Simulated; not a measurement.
# Tl3Lu, r2SCAN: a self-consistent calculation at fixed positions

Program: an electronic-structure code (development build), plane waves with its own PAW datasets. The cell is strained, with displaced atoms. It was generated, and needn't be a real material.

## Input

Lengths are in Å, energies in eV and positions fractional. Keys for the starting density, mixing and convergence are left out.

```yaml
crystal:
  lattice:
    - [4.854247, 0.063366, -0.009697]
    - [0.063366, 4.71327, 0.021697]
    - [-0.009697, 0.021697, 4.768164]
  atoms:
    - { symbol: Tl, position: [0.034366, 0.473299, 0.502033] }
    - { symbol: Tl, position: [0.513545, 0.010025, 0.487816] }
    - { symbol: Tl, position: [0.482377, 0.469017, 0.008286] }
    - { symbol: Lu, position: [0.008141, 0.998972, 0.983758] }
kpoints:
  mp_grid: { grid: [4, 4, 4], shift: [0.0, 0.0, 0.5] }
magnetization:
  spin_polarized: false
scf:
  occupations: { method: fermi_dirac }
  lower_state_search: "off"
hamiltonian:
  pseudopotentials: { kind: paw }
  xc: r2scan
basis:
  ecutwfc: 500
```

## Result

- Free energy: -49120.0170 eV per cell, -12280.0043 eV per atom (its zero depends on the PAW datasets)
- Energy extrapolated to zero smearing: -49119.9852 eV per cell
- Valence electrons: 64
- k-points at the start of the run: 32
- Spin: not polarised

Electrons near each atom are the smooth valence density's integral over a sphere (radii in Å: Tl 1.40, Lu 1.40). The spheres may overlap, only waves up to 11 Å⁻¹ are summed, and the values aren't ionic charges.

| Atom | Electrons |
|---|---|
| Tl 1 | 11.34 |
| Tl 2 | 11.33 |
| Tl 3 | 11.34 |
| Lu 4 | 22.70 |

Long-wave Fourier components of the smooth valence density, as its integral over the cell times exp(-iG·r), in electrons:

| h k l | d, Å | Re | Im |
|---|---|---|---|
| 1 0 0 | 4.853 | 10.9 | -3.45 |
| 0 0 1 | 4.768 | 10.9 | 1.00 |
| 0 1 0 | 4.712 | 11.3 | -4.02 |
| 1 1 0 | 3.426 | 10.1 | 3.05 |
| 1 0 -1 | 3.408 | 10.3 | -3.76 |
| 1 0 1 | 3.394 | 10.6 | 2.17 |
| 0 1 1 | 3.367 | 10.2 | 1.93 |
| 1 -1 0 | 3.337 | 10.8 | 1.39 |
| 0 1 -1 | 3.336 | 10.4 | -1.18 |
| 1 1 1 | 2.787 | 35.1 | 1.68 |
| 1 1 -1 | 2.777 | 34.5 | -1.82 |
| 1 -1 -1 | 2.746 | 34.2 | -5.65 |
| 1 -1 1 | 2.722 | 34.0 | -2.16 |
| 2 0 0 | 2.426 | 29.9 | -3.50 |

This state isn't known to be the ground state.
